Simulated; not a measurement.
# Te2SbAg, PBE: a self-consistent calculation at fixed positions

Program: an electronic-structure code (development build), plane waves with its own PAW datasets. The cell is strained, with displaced atoms. It was generated, and needn't be a real material.

## Input

Lengths are in Å, energies in eV and positions fractional. Keys for the starting density, mixing and convergence are left out.

```yaml
crystal:
  lattice:
    - [4.292573, 0.06829, -0.233324]
    - [0.06829, 4.279849, -0.162139]
    - [-0.32997, -0.229299, 5.742194]
  atoms:
    - { symbol: Te, position: [0.970307, 0.986569, 0.996746] }
    - { symbol: Te, position: [0.55444, 0.483226, 0.474922] }
    - { symbol: Sb, position: [0.952764, 0.965655, 0.4813] }
    - { symbol: Ag, position: [0.487449, 0.459163, 0.989704] }
kpoints:
  mp_grid: { grid: [4, 4, 3], shift: [0.0, 0.0, 0.5] }
magnetization:
  spin_polarized: false
scf:
  occupations: { method: cold, width: 0.2033 }
  lower_state_search: "off"
hamiltonian:
  pseudopotentials: { kind: paw }
  xc: pbe
basis:
  ecutwfc: 420
```

## Result

- Free energy: -28034.2610 eV per cell, -7008.5652 eV per atom (its zero depends on the PAW datasets)
- Energy extrapolated to zero smearing: -28034.2669 eV per cell
- Valence electrons: 66
- k-points at the start of the run: 26
- Spin: not polarised

Electrons near each atom are the smooth valence density's integral over a sphere (radii in Å: Te 1.40, Sb 1.40, Ag 1.40). The spheres may overlap, only waves up to 11 Å⁻¹ are summed, and the values aren't ionic charges.

| Atom | Electrons |
|---|---|
| Te 1 | 14.16 |
| Te 2 | 14.18 |
| Sb 3 | 13.14 |
| Ag 4 | 17.99 |

Long-wave Fourier components of the smooth valence density, as the integral over the cell of the density times exp(-iG·r), in electrons:

| h k l | d, Å | Re | Im |
|---|---|---|---|
| 0 0 1 | 5.704 | 4.55 | -2.21 |
| 1 0 0 | 4.271 | -4.08 | 8.26 |
| 0 1 0 | 4.269 | -3.84 | -1.74 |
| 1 0 -1 | 3.614 | -3.93 | -5.37 |
| 0 1 -1 | 3.548 | -2.37 | -3.55 |
| 0 1 1 | 3.301 | -1.91 | -3.67 |
| 1 0 1 | 3.252 | -2.15 | -5.44 |
| 1 1 0 | 3.058 | 38.4 | 8.91 |
| 1 -1 0 | 2.982 | 38.8 | -4.64 |
| 1 1 -1 | 2.857 | 4.24 | 5.70 |
| 0 0 2 | 2.852 | 37.7 | 6.62 |
| 1 -1 -1 | 2.669 | 4.61 | 3.04 |
| 1 -1 1 | 2.617 | 3.81 | 0.53 |
| 1 1 1 | 2.558 | 3.65 | 2.74 |

This state isn't known to be the ground state.
